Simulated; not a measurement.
# Fe4Se2, r2SCAN0: a self-consistent calculation at fixed positions

Program: an electronic-structure code (development build), plane waves with its own PAW datasets. The cell is a known structure type with other elements put in, at an estimated volume. It was generated, and needn't be a real material.

## Input

Lengths are in Å, energies in eV and positions fractional. Keys for the starting density, mixing and convergence are left out.

```yaml
crystal:
  lattice:
    - [0.0, 3.728596, 3.728596]
    - [3.728596, 0.0, 3.728596]
    - [3.728596, 3.728596, 0.0]
  atoms:
    - { symbol: Fe, position: [0.625, 0.625, 0.625], spin: 4.0 }
    - { symbol: Fe, position: [0.125, 0.625, 0.625], spin: -4.0 }
    - { symbol: Fe, position: [0.625, 0.625, 0.125], spin: 4.0 }
    - { symbol: Fe, position: [0.625, 0.125, 0.625], spin: -4.0 }
    - { symbol: Se, position: [0.0, 0.0, 0.0] }
    - { symbol: Se, position: [0.25, 0.25, 0.25] }
kpoints:
  mp_grid: { grid: [4, 4, 4], shift: [0, 0, 0] }
magnetization:
  spin_polarized: true
scf:
  occupations: { method: fermi_dirac }
hamiltonian:
  pseudopotentials: { kind: paw }
  xc: r2scan0
basis:
  ecutwfc: 500
```

## Result

- Free energy: -28888.5961 eV per cell, -4814.7660 eV per atom (its zero depends on the PAW datasets)
- Energy extrapolated to zero smearing: -28888.5849 eV per cell
- Valence electrons: 96
- k-points at the start of the run: 18
- Spin: collinear
- Total spin moment of the cell: about 13.4 μB

Electrons near each atom are the smooth valence density's integral over a sphere (radii in Å: Fe 1.40, Se 1.40). The spheres may overlap, only waves up to 11 Å⁻¹ are summed, and the values aren't ionic charges. The spin moments are the program's own, from other spheres that don't overlap.

| Atom | Electrons | Spin moment, μB |
|---|---|---|
| Fe 1 | 15.19 | 3.43 |
| Fe 2 | 15.19 | 3.43 |
| Fe 3 | 15.19 | 3.43 |
| Fe 4 | 15.24 | 3.30 |
| Se 5 | 14.89 | 0.03 |
| Se 6 | 14.89 | 0.03 |

Long-wave Fourier components of the smooth valence density, as its integral over the cell times exp(-iG·r), in electrons:

| h k l | d, Å | Re | Im |
|---|---|---|---|
| 0 1 0 | 4.305 | -5.78 | 5.78 |
| 1 0 0 | 4.305 | -5.83 | 5.83 |
| 0 0 1 | 4.305 | -5.83 | 5.83 |
| 1 1 1 | 4.305 | -5.83 | -5.83 |
| 0 1 1 | 3.729 | 0.00 | 0.03 |
| 1 0 1 | 3.729 | 0.00 | -0.03 |
| 1 1 0 | 3.729 | 0.00 | 0.03 |
| 1 -1 0 | 2.636 | 20.1 | 0.00 |
| 0 1 -1 | 2.636 | 20.1 | 0.00 |
| 1 0 -1 | 2.636 | 20.2 | 0.00 |
| 1 2 1 | 2.636 | 20.1 | 0.00 |
| 2 1 1 | 2.636 | 20.2 | 0.00 |
| 1 1 2 | 2.636 | 20.2 | 0.00 |
| 0 2 1 | 2.248 | 21.7 | 21.7 |

This state isn't known to be the ground state.
